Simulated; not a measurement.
# Cu3SbSe4, r2SCAN: a self-consistent calculation at fixed positions

Program: an electronic-structure code (development build), plane waves with its own PAW datasets. The cell is strained, with displaced atoms. It was generated, and needn't be a real material. It carries a charge of -1 e.

## Input

Lengths are in Å, energies in eV and positions fractional. Keys for the starting density, mixing and convergence are left out.

```yaml
crystal:
  lattice:
    - [-0.016994, 5.730726, -0.022968]
    - [5.702628, -0.016994, 0.099876]
    - [2.74331, 2.879749, -5.537081]
  atoms:
    - { symbol: Cu, position: [0.470992, 0.480212, 0.029337] }
    - { symbol: Sb, position: [0.988639, 0.973532, 0.003542] }
    - { symbol: Se, position: [0.650526, 0.616334, 0.230408] }
    - { symbol: Se, position: [0.391386, 0.854527, 0.754201] }
    - { symbol: Se, position: [0.137036, 0.150371, 0.242328] }
    - { symbol: Se, position: [0.8635, 0.357467, 0.794116] }
    - { symbol: Cu, position: [0.74205, 0.244035, 0.528057] }
    - { symbol: Cu, position: [0.243585, 0.758179, 0.491764] }
kpoints:
  mp_grid: { grid: [4, 4, 3], shift: [0.5, 0.0, 0.0] }
magnetization:
  spin_polarized: false
scf:
  occupations: { method: fermi_dirac }
  lower_state_search: "off"
hamiltonian:
  pseudopotentials: { kind: paw }
  xc: r2scan
total_charge: -1
basis:
  ecutwfc: 500
```

## Result

- Free energy: -48296.3642 eV per cell, -6037.0455 eV per atom (its zero depends on the PAW datasets)
- Energy extrapolated to zero smearing: -48296.3281 eV per cell
- Valence electrons: 137
- k-points at the start of the run: 24
- Spin: not polarised

Electrons near each atom are the smooth valence density's integral over a sphere (radii in Å: Cu 1.40, Sb 1.40, Se 1.40). The spheres may overlap, only waves up to 11 Å⁻¹ are summed, and the values aren't ionic charges.

| Atom | Electrons |
|---|---|
| Cu 1 | 18.88 |
| Sb 2 | 13.42 |
| Se 3 | 15.39 |
| Se 4 | 15.24 |
| Se 5 | 15.32 |
| Se 6 | 15.29 |
| Cu 7 | 18.49 |
| Cu 8 | 18.40 |

Long-wave Fourier components of the smooth valence density, as the integral over the cell of the density times exp(-iG·r), in electrons:

| h k l | d, Å | Re | Im |
|---|---|---|---|
| 0 0 1 | 5.573 | 1.61 | -1.74 |
| 0 1 0 | 5.149 | -6.02 | -2.01 |
| 1 0 1 | 5.113 | -7.99 | 1.16 |
| 1 0 0 | 5.080 | -5.83 | 0.15 |
| 0 1 1 | 5.004 | -8.51 | 2.72 |
| 1 -1 0 | 4.053 | -5.55 | 0.00 |
| 1 1 1 | 4.030 | -5.68 | 6.01 |
| 1 -1 1 | 3.327 | 48.6 | -48.7 |
| 1 1 0 | 3.296 | 52.4 | -37.7 |
| 1 1 2 | 3.236 | 58.2 | 43.0 |
| 1 -1 -1 | 3.231 | 56.8 | 50.9 |
| 0 1 -1 | 3.164 | -10.3 | -6.60 |
| 1 0 2 | 3.129 | -0.09 | 6.28 |
| 1 0 -1 | 3.106 | 0.48 | 1.14 |

This state isn't known to be the ground state.
